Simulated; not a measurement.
# LiClO4Bi2, r2SCAN: a self-consistent calculation at fixed positions

Program: an electronic-structure code (development build), plane waves with its own PAW datasets. The cell is a known structure type with other elements put in, at an estimated volume, with no exact symmetry. It was generated, and needn't be a real material.

## Input

Lengths are in Å, energies in eV and positions fractional. Keys for the starting density, mixing and convergence are left out.

```yaml
crystal:
  lattice:
    - [3.80928809, -0.01771304, -0.02329276]
    - [-0.01771304, 3.92242479, 0.06260131]
    - [-0.05376491, 0.14449722, 8.75641129]
  atoms:
    - { symbol: Li, position: [0.983388, 0.986112, 0.984991] }
    - { symbol: Cl, position: [0.000604, 0.04161, 0.487792] }
    - { symbol: O, position: [0.489909, 0.057963, 0.849016] }
    - { symbol: O, position: [0.949838, 0.560429, 0.844474] }
    - { symbol: O, position: [0.49515, 0.069945, 0.146151] }
    - { symbol: O, position: [0.965885, 0.425551, 0.150632] }
    - { symbol: Bi, position: [0.560454, 0.467541, 0.716913] }
    - { symbol: Bi, position: [0.550638, 0.477114, 0.300217] }
kpoints:
  mp_grid: { grid: [5, 5, 2], shift: [0.5, 0.5, 0.5] }
magnetization:
  spin_polarized: false
scf:
  occupations: { method: fermi_dirac }
  lower_state_search: "off"
hamiltonian:
  pseudopotentials: { kind: paw }
  xc: r2scan
basis:
  ecutwfc: 500
```

## Result

- Free energy: -28380.5563 eV per cell, -3547.5695 eV per atom (its zero depends on the PAW datasets)
- Energy extrapolated to zero smearing: -28380.4431 eV per cell
- Valence electrons: 64
- k-points at the start of the run: 25
- Spin: not polarised

Electrons near each atom are the smooth valence density's integral over a sphere (radii in Å: Li 1.40, Cl 1.28, O 0.95, Bi 1.40). The spheres may overlap, only waves up to 11 Å⁻¹ are summed, and the values aren't ionic charges.

| Atom | Electrons |
|---|---|
| Li 1 | 2.72 |
| Cl 2 | 6.23 |
| O 3 | 5.61 |
| O 4 | 5.68 |
| O 5 | 5.46 |
| O 6 | 5.50 |
| Bi 7 | 13.15 |
| Bi 8 | 12.73 |

Long-wave Fourier components of the smooth valence density, as its integral over the cell times exp(-iG·r), in electrons:

| h k l | d, Å | Re | Im |
|---|---|---|---|
| 0 0 1 | 8.752 | 2.96 | 0.41 |
| 0 0 2 | 4.376 | -17.6 | 3.02 |
| 0 1 0 | 3.921 | -12.6 | -8.76 |
| 1 0 0 | 3.809 | -11.8 | 8.87 |
| 0 1 1 | 3.622 | -0.25 | -0.83 |
| 0 1 -1 | 3.536 | 5.92 | -0.20 |
| 1 0 -1 | 3.508 | 2.73 | 0.19 |
| 1 0 1 | 3.477 | 1.00 | -0.43 |
| 0 1 2 | 2.968 | 14.9 | 2.02 |
| 0 0 3 | 2.917 | -7.46 | -2.68 |
| 1 0 -2 | 2.890 | 17.3 | -4.29 |
| 0 1 -2 | 2.874 | 21.4 | 3.00 |
| 1 0 2 | 2.856 | 16.0 | -5.38 |
| 1 -1 0 | 2.744 | 2.35 | -11.5 |

This state isn't known to be the ground state.
